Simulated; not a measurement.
# Ce2N2, r2SCAN +U: a self-consistent calculation at fixed positions

Program: an electronic-structure code (development build), plane waves with its own PAW datasets. The cell matches entry 9008612 of the Crystallography Open Database, at 1.010 times its volume per atom.

## Input

Lengths are in Å, energies in eV and positions fractional. Keys for the starting density, mixing and convergence are left out.

```yaml
crystal:
  lattice:
    - [0.0, 2.513753, 2.513753]
    - [5.027506, 0.0, 5.027506]
    - [2.513753, 2.513753, 0.0]
  atoms:
    - { symbol: Ce, position: [0.0, 0.0, 0.0], spin: 1.0 }
    - { symbol: Ce, position: [0.0, 0.5, 0.0], spin: -1.0 }
    - { symbol: "N", position: [0.5, 0.25, 0.5] }
    - { symbol: "N", position: [0.5, 0.75, 0.5] }
kpoints:
  mp_grid: { grid: [6, 3, 6], shift: [0.0, 0.0, 0.0] }
magnetization:
  spin_polarized: true
scf:
  occupations: { method: fermi_dirac }
hamiltonian:
  pseudopotentials: { kind: paw }
  xc: r2scan
  hubbard:
    projectors: atomic
    sites: [{ species: Ce, l: f, u_eff: 4.05 }]
    double_counting: amf
basis:
  ecutwfc: 500
```

## Result

- Free energy: -13958.0128 eV per cell, -3489.5032 eV per atom (its zero depends on the PAW datasets)
- Energy extrapolated to zero smearing: -13958.0066 eV per cell
- Valence electrons: 34
- k-points at the start of the run: 56 (the crystal's symmetry wasn't imposed)
- Spin: collinear
- Total spin moment of the cell: about 0.0 μB

Electrons near each atom are the smooth valence density's integral over a sphere (radii in Å: Ce 1.40, N 1.02). The spheres may overlap, only waves up to 11 Å⁻¹ are summed, and the values aren't ionic charges. The spin moments are the program's own, from other spheres that don't overlap.

| Atom | Electrons | Spin moment, μB |
|---|---|---|
| Ce 1 | 9.51 | 0.92 |
| Ce 2 | 9.51 | -0.92 |
| N 3 | 4.90 | 0.00 |
| N 4 | 4.90 | 0.00 |

Long-wave Fourier components of the smooth valence density, as its integral over the cell times exp(-iG·r), in electrons:

| h k l | d, Å | Re | Im |
|---|---|---|---|
| 0 0 1 | 2.903 | 1.90 | 0.00 |
| 0 2 0 | 2.903 | 1.89 | 0.00 |
| 1 0 0 | 2.903 | 1.90 | 0.00 |
| 1 2 1 | 2.903 | 1.90 | 0.00 |
| 0 2 1 | 2.514 | 12.6 | 0.00 |
| 1 0 1 | 2.514 | 12.6 | 0.00 |
| 1 2 0 | 2.514 | 12.6 | 0.00 |
| 0 2 -1 | 1.778 | 4.68 | 0.00 |
| 1 0 -1 | 1.778 | 4.69 | 0.00 |
| 1 2 2 | 1.778 | 4.69 | 0.00 |
| 1 4 1 | 1.778 | 4.68 | 0.00 |
| 1 -2 0 | 1.778 | 4.68 | 0.00 |
| 2 2 1 | 1.778 | 4.69 | 0.00 |
| 0 2 2 | 1.516 | -2.23 | 0.00 |

This state isn't known to be the ground state. An open f shell has many self-consistent states, and a run often ends in a higher one.
